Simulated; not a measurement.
# Si2Hf2Ga, r2SCAN: a self-consistent calculation at fixed positions

Program: an electronic-structure code (development build), plane waves with its own PAW datasets. The cell is a known structure type with other elements put in, at an estimated volume, with no exact symmetry. It was generated, and needn't be a real material.

## Input

Lengths are in Å, energies in eV and positions fractional. Keys for the starting density, mixing and convergence are left out.

```yaml
crystal:
  lattice:
    - [-0.00268305, 0.03957029, 4.01367063]
    - [4.21113366, -2.8680684, 1.97577262]
    - [4.1336053, 2.74844465, -1.98147845]
  atoms:
    - { symbol: Si, position: [0.857808, 0.665203, 0.323907] }
    - { symbol: Si, position: [0.244134, 0.264823, 0.687461] }
    - { symbol: Hf, position: [0.482496, 0.736124, 0.722172] }
    - { symbol: Hf, position: [0.52805, 0.267929, 0.316861] }
    - { symbol: Ga, position: [0.006377, 0.030731, 0.979387] }
kpoints:
  mp_grid: { grid: [5, 4, 4], shift: [0.0, 0.5, 0.0] }
magnetization:
  spin_polarized: false
scf:
  occupations: { method: cold, width: 0.0166 }
  lower_state_search: "off"
hamiltonian:
  pseudopotentials: { kind: paw }
  xc: r2scan
basis:
  ecutwfc: 500
```

## Result

- Free energy: -36535.9512 eV per cell, -7307.1902 eV per atom (its zero depends on the PAW datasets)
- Energy extrapolated to zero smearing: -36535.9511 eV per cell
- Valence electrons: 73
- k-points at the start of the run: 40
- Spin: not polarised

Electrons near each atom are the smooth valence density's integral over a sphere (radii in Å: Si 1.40, Hf 1.40, Ga 1.40). The spheres may overlap, only waves up to 11 Å⁻¹ are summed, and the values aren't ionic charges.

| Atom | Electrons |
|---|---|
| Si 1 | 3.58 |
| Si 2 | 3.81 |
| Hf 3 | 23.82 |
| Hf 4 | 23.88 |
| Ga 5 | 12.13 |

Long-wave Fourier components of the smooth valence density, as its integral over the cell times exp(-iG·r), in electrons:

| h k l | d, Å | Re | Im |
|---|---|---|---|
| 0 1 0 | 4.743 | 5.03 | -2.38 |
| 0 0 1 | 4.619 | -3.67 | 3.02 |
| 0 1 1 | 4.171 | -23.1 | 5.31 |
| 1 0 -1 | 3.618 | 12.5 | -0.18 |
| 1 1 0 | 3.615 | 15.7 | -2.41 |
| 1 0 0 | 3.304 | -25.9 | 0.46 |
| 1 1 -1 | 3.242 | -26.3 | -6.25 |
| 0 1 -1 | 2.827 | 39.4 | 0.43 |
| 1 -1 -1 | 2.612 | 38.8 | 3.19 |
| 1 2 0 | 2.579 | 37.0 | -5.13 |
| 1 1 1 | 2.568 | 34.9 | -5.43 |
| 1 0 -2 | 2.541 | 35.3 | 3.26 |
| 0 2 1 | 2.524 | 22.0 | -4.32 |
| 0 1 2 | 2.467 | 26.0 | -4.45 |

This state isn't known to be the ground state.
